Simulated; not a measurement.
# F, PBE: a self-consistent calculation at fixed positions

Program: an electronic-structure code (development build), plane waves with its own PAW datasets. The system is an isolated atom, molecule or cluster in a periodic box.

## Input

Lengths are in Å, energies in eV and positions fractional. Keys for the starting density, mixing and convergence are left out.

```yaml
crystal:
  lattice:
    - [8.020351, 0.0, 0.0]
    - [0.0, 5.942609, 0.0]
    - [0.0, 0.0, 6.985777]
  atoms:
    - { symbol: F, position: [0.974549, 0.455134, 0.80154] }
kpoints:
  mp_grid: { grid: [1, 1, 1], shift: [0.0, 0.0, 0.0] }
magnetization:
  spin_polarized: false
scf:
  occupations: { method: fermi_dirac }
  lower_state_search: "off"
hamiltonian:
  pseudopotentials: { kind: paw }
  xc: pbe
basis:
  ecutwfc: 420
```

## Result

- Free energy: -804.0279 eV per cell, -804.0279 eV per atom (its zero depends on the PAW datasets)
- Energy extrapolated to zero smearing: -803.8927 eV per cell
- Valence electrons: 7
- k-points at the start of the run: 1
- Spin: not polarised

Electrons near each atom are the smooth valence density's integral over a sphere (radii in Å: F 0.96). The spheres may overlap, only waves up to 11 Å⁻¹ are summed, and the values aren't ionic charges.

| Atom | Electrons |
|---|---|
| F 1 | 6.24 |

Long-wave Fourier components of the smooth valence density, as its integral over the cell times exp(-iG·r), in electrons:

| h k l | d, Å | Re | Im |
|---|---|---|---|
| 1 0 0 | 8.020 | 6.62 | 1.07 |
| 0 0 1 | 6.986 | 2.11 | 6.27 |
| 0 1 0 | 5.943 | -6.22 | -1.80 |
| 1 0 1 | 5.268 | 1.03 | 6.26 |
| 1 0 -1 | 5.268 | 2.95 | -5.62 |
| 1 1 0 | 4.775 | -5.62 | -2.66 |
| 1 -1 0 | 4.775 | -6.17 | 0.76 |
| 0 1 1 | 4.526 | -0.26 | -6.13 |
| 0 1 -1 | 4.526 | -3.49 | 5.04 |
| 2 0 0 | 4.010 | 5.63 | 1.86 |
| 1 1 1 | 3.942 | 0.69 | -5.85 |
| 1 1 -1 | 3.942 | -4.08 | 4.25 |
| 1 -1 1 | 3.942 | -2.54 | -5.32 |
| 1 -1 -1 | 3.942 | -1.18 | 5.77 |

This state isn't known to be the ground state.
